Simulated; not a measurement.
# YbLiGa4Ir, LDA: a self-consistent calculation at fixed positions

Program: an electronic-structure code (development build), plane waves with its own PAW datasets. The cell is a crystal's, with a point defect. It was generated, and needn't be a real material.

## Input

Lengths are in Å, energies in eV and positions fractional. Keys for the starting density, mixing and convergence are left out.

```yaml
crystal:
  lattice:
    - [4.170839, 0.035041, -0.023906]
    - [0.035041, 3.954453, 0.010148]
    - [-0.03838, 0.016293, 6.462458]
  atoms:
    - { symbol: Yb, position: [0.028576, 0.027046, 0.015085] }
    - { symbol: Li, position: [0.952527, 0.97908, 0.483156] }
    - { symbol: Ga, position: [0.524037, 0.50677, 0.983562] }
    - { symbol: Ga, position: [0.473799, 0.968033, 0.302138] }
    - { symbol: Ga, position: [0.000252, 0.510639, 0.317849] }
    - { symbol: Ga, position: [0.49684, 0.034105, 0.729012] }
    - { symbol: Ir, position: [0.020177, 0.535568, 0.690031] }
kpoints:
  mp_grid: { grid: [4, 5, 3], shift: [0.5, 0.0, 0.5] }
magnetization:
  spin_polarized: false
scf:
  occupations: { method: fermi_dirac }
  lower_state_search: "off"
hamiltonian:
  pseudopotentials: { kind: paw }
  xc: lda
basis:
  ecutwfc: 420
```

## Result

- Free energy: -40254.5383 eV per cell, -5750.6483 eV per atom (its zero depends on the PAW datasets)
- Energy extrapolated to zero smearing: -40254.4580 eV per cell
- Valence electrons: 96
- k-points at the start of the run: 30
- Spin: not polarised

Electrons near each atom are the smooth valence density's integral over a sphere (radii in Å: Yb 1.40, Li 1.40, Ga 1.40, Ir 1.40). The spheres may overlap, only waves up to 11 Å⁻¹ are summed, and the values aren't ionic charges.

| Atom | Electrons |
|---|---|
| Yb 1 | 22.44 |
| Li 2 | 4.06 |
| Ga 3 | 12.28 |
| Ga 4 | 12.14 |
| Ga 5 | 12.38 |
| Ga 6 | 12.22 |
| Ir 7 | 16.02 |

Long-wave Fourier components of the smooth valence density, as its integral over the cell times exp(-iG·r), in electrons:

| h k l | d, Å | Re | Im |
|---|---|---|---|
| 0 0 1 | 6.462 | 15.0 | 2.65 |
| 1 0 0 | 4.170 | 13.1 | -4.78 |
| 0 1 0 | 3.954 | 8.33 | 0.85 |
| 1 0 -1 | 3.523 | 2.42 | 0.61 |
| 1 0 1 | 3.485 | 1.61 | -3.17 |
| 0 1 1 | 3.381 | 11.2 | -8.15 |
| 0 1 -1 | 3.365 | 7.43 | -0.59 |
| 0 0 2 | 3.231 | -2.53 | 2.17 |
| 1 1 0 | 2.894 | -9.41 | -3.98 |
| 1 -1 0 | 2.845 | -9.08 | -4.06 |
| 1 1 -1 | 2.646 | 37.8 | -6.79 |
| 1 1 1 | 2.637 | 23.8 | -9.38 |
| 1 -1 -1 | 2.615 | 29.2 | 0.53 |
| 1 -1 1 | 2.592 | 34.1 | -1.79 |

This state isn't known to be the ground state.
